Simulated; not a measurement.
# H2BaGa2, r2SCAN: a self-consistent calculation at fixed positions

Program: an electronic-structure code (development build), plane waves with its own PAW datasets. The cell is strained, with displaced atoms. It was generated, and needn't be a real material.

## Input

Lengths are in Å, energies in eV and positions fractional. Keys for the starting density, mixing and convergence are left out.

```yaml
crystal:
  lattice:
    - [2.203785, 3.967524, 0.027468]
    - [-2.183173, 3.955623, -0.0463]
    - [0.079803, -0.011762, 4.865731]
  atoms:
    - { symbol: H, position: [0.266249, 0.367528, 0.108659] }
    - { symbol: H, position: [0.634642, 0.659387, 0.882999] }
    - { symbol: Ba, position: [0.008494, 0.002873, 0.996096] }
    - { symbol: Ga, position: [0.294678, 0.332963, 0.473352] }
    - { symbol: Ga, position: [0.660182, 0.660649, 0.535835] }
kpoints:
  mp_grid: { grid: [5, 5, 4], shift: [0.0, 0.0, 0.0] }
magnetization:
  spin_polarized: false
scf:
  occupations: { method: tetrahedron }
  lower_state_search: "off"
hamiltonian:
  pseudopotentials: { kind: paw }
  xc: r2scan
basis:
  ecutwfc: 500
```

## Result

- Free energy: -13579.3459 eV per cell, -2715.8692 eV per atom (its zero depends on the PAW datasets)
- Valence electrons: 38
- k-points at the start of the run: 51
- Spin: not polarised

Electrons near each atom are the smooth valence density's integral over a sphere (radii in Å: H 0.66, Ba 1.40, Ga 1.40). The spheres may overlap, only waves up to 11 Å⁻¹ are summed, and the values aren't ionic charges.

| Atom | Electrons |
|---|---|
| H 1 | 0.67 |
| H 2 | 0.69 |
| Ba 3 | 7.40 |
| Ga 4 | 12.15 |
| Ga 5 | 12.21 |

Long-wave Fourier components of the smooth valence density, as its integral over the cell times exp(-iG·r), in electrons:

| h k l | d, Å | Re | Im |
|---|---|---|---|
| 0 0 1 | 4.864 | -14.2 | 0.82 |
| 1 1 0 | 3.962 | -7.36 | -2.47 |
| 1 0 0 | 3.845 | -4.04 | -1.67 |
| 0 1 0 | 3.828 | -6.65 | -0.21 |
| 1 1 -1 | 3.079 | 9.42 | 0.79 |
| 1 1 1 | 3.064 | 17.0 | 1.68 |
| 1 0 1 | 3.057 | 6.37 | -0.08 |
| 0 1 -1 | 3.055 | 16.0 | 0.45 |
| 1 0 -1 | 2.978 | 14.1 | 1.64 |
| 0 1 1 | 2.963 | 8.02 | 0.04 |
| 0 0 2 | 2.432 | 17.2 | -0.75 |
| 2 1 0 | 2.268 | 16.8 | 4.82 |
| 1 2 0 | 2.257 | 17.5 | 2.74 |
| 1 -1 0 | 2.193 | 16.9 | 2.13 |

This state isn't known to be the ground state.
